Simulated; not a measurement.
# Mo2Pr2Ge2, PBE: a self-consistent calculation at fixed positions

Program: an electronic-structure code (development build), plane waves with its own PAW datasets. The cell is a known structure type with other elements put in, then strained and with its atoms displaced. It was generated, and needn't be a real material.

## Input

Lengths are in Å, energies in eV and positions fractional. Keys for the starting density, mixing and convergence are left out.

```yaml
crystal:
  lattice:
    - [4.331847, -0.045316, -0.01486]
    - [-0.045316, 4.020983, 0.03451]
    - [-0.028414, 0.065986, 8.244674]
  atoms:
    - { symbol: Mo, position: [0.734285, 0.276181, 0.032203] }
    - { symbol: Mo, position: [0.289271, 0.739617, 0.996884] }
    - { symbol: Pr, position: [0.180915, 0.293331, 0.641008] }
    - { symbol: Pr, position: [0.674997, 0.79607, 0.367867] }
    - { symbol: Ge, position: [0.158834, 0.222555, 0.239749] }
    - { symbol: Ge, position: [0.741292, 0.732732, 0.727168] }
kpoints:
  mp_grid: { grid: [4, 5, 3], shift: [0.5, 0.5, 0.0] }
magnetization:
  spin_polarized: false
scf:
  occupations: { method: fermi_dirac }
  lower_state_search: "off"
hamiltonian:
  pseudopotentials: { kind: paw }
  xc: pbe
basis:
  ecutwfc: 420
```

## Result

- Free energy: -32370.2203 eV per cell, -5395.0367 eV per atom (its zero depends on the PAW datasets)
- Energy extrapolated to zero smearing: -32369.7620 eV per cell
- Valence electrons: 82
- k-points at the start of the run: 30
- Spin: not polarised

Electrons near each atom are the smooth valence density's integral over a sphere (radii in Å: Mo 1.40, Pr 1.40, Ge 1.40). The spheres may overlap, only waves up to 11 Å⁻¹ are summed, and the values aren't ionic charges.

| Atom | Electrons |
|---|---|
| Mo 1 | 12.41 |
| Mo 2 | 12.30 |
| Pr 3 | 10.47 |
| Pr 4 | 10.43 |
| Ge 5 | 13.08 |
| Ge 6 | 12.97 |

Long-wave Fourier components of the smooth valence density, as its integral over the cell times exp(-iG·r), in electrons:

| h k l | d, Å | Re | Im |
|---|---|---|---|
| 0 0 1 | 8.244 | 9.43 | -2.01 |
| 1 0 0 | 4.331 | 1.78 | 2.00 |
| 0 0 2 | 4.122 | -5.26 | -8.17 |
| 0 1 0 | 4.020 | -1.44 | 0.19 |
| 1 0 -1 | 3.845 | 5.20 | -0.91 |
| 1 0 1 | 3.824 | -10.3 | -3.72 |
| 0 1 1 | 3.637 | -14.8 | -7.92 |
| 0 1 -1 | 3.590 | 10.8 | 3.48 |
| 1 0 -2 | 2.996 | -2.83 | 4.06 |
| 1 -1 0 | 2.979 | 12.1 | 10.9 |
| 1 0 2 | 2.976 | -12.2 | -6.12 |
| 1 1 0 | 2.915 | -12.2 | -11.7 |
| 0 1 2 | 2.902 | -13.8 | 4.97 |
| 0 1 -2 | 2.854 | 9.28 | -1.97 |

This state isn't known to be the ground state.
